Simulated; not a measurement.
# CsOs5, a composed functional: a self-consistent calculation at fixed positions

Program: an electronic-structure code (development build), plane waves with its own PAW datasets. The cell is a known structure type with other elements put in, at an estimated volume. It was generated, and needn't be a real material.

## Input

Lengths are in Å, energies in eV and positions fractional. Keys for the starting density, mixing and convergence are left out.

```yaml
crystal:
  lattice:
    - [0.0, 3.847416, 3.847416]
    - [3.847416, 0.0, 3.847416]
    - [3.847416, 3.847416, 0.0]
  atoms:
    - { symbol: Cs, position: [0.0, 0.0, 0.0] }
    - { symbol: Os, position: [0.25, 0.25, 0.25] }
    - { symbol: Os, position: [0.625, 0.625, 0.625] }
    - { symbol: Os, position: [0.125, 0.625, 0.625] }
    - { symbol: Os, position: [0.625, 0.625, 0.125] }
    - { symbol: Os, position: [0.625, 0.125, 0.625] }
kpoints:
  mp_grid: { grid: [2, 2, 2], shift: [0, 0, 0] }
magnetization:
  spin_polarized: false
scf:
  occupations: { method: fermi_dirac }
hamiltonian:
  pseudopotentials: { kind: paw }
  xc: { exchange: pbe, correlation: pbe, exx: { coeff: 0.205 } }
basis:
  ecutwfc: 420
```

## Result

The hybrid ran on the mesh above. Its free energy and density were then corrected to a 4×4×4 mesh, by adding the change that a PBE run showed between the two meshes.

- Free energy: -62578.1730 eV per cell, -10429.6955 eV per atom (its zero depends on the PAW datasets)
- Valence electrons: 89
- k-points at the start of the run: 3
- Spin: not polarised

Electrons near each atom are the smooth valence density's integral over a sphere (radii in Å: Cs 1.40, Os 1.40). The spheres may overlap, only waves up to 11 Å⁻¹ are summed, and the values aren't ionic charges.

| Atom | Electrons |
|---|---|
| Cs 1 | 6.89 |
| Os 2 | 14.27 |
| Os 3 | 14.73 |
| Os 4 | 14.73 |
| Os 5 | 14.73 |
| Os 6 | 14.73 |

Long-wave Fourier components of the smooth valence density, as its integral over the cell times exp(-iG·r), in electrons:

| h k l | d, Å | Re | Im |
|---|---|---|---|
| 0 0 1 | 4.443 | -11.8 | 5.01 |
| 0 1 0 | 4.443 | -11.8 | 5.01 |
| 1 0 0 | 4.443 | -11.8 | 5.01 |
| 1 1 1 | 4.443 | -11.8 | -5.01 |
| 0 1 1 | 3.847 | -6.65 | 0.00 |
| 1 0 1 | 3.847 | -6.65 | 0.00 |
| 1 1 0 | 3.847 | -6.65 | 0.00 |
| 1 2 1 | 2.720 | 10.4 | 0.00 |
| 2 1 1 | 2.720 | 10.4 | 0.00 |
| 0 1 -1 | 2.720 | 10.4 | 0.00 |
| 1 0 -1 | 2.720 | 10.4 | 0.00 |
| 1 1 2 | 2.720 | 10.4 | 0.00 |
| 1 -1 0 | 2.720 | 10.4 | 0.00 |
| 0 1 2 | 2.320 | 10.6 | 15.6 |

This state isn't known to be the ground state.
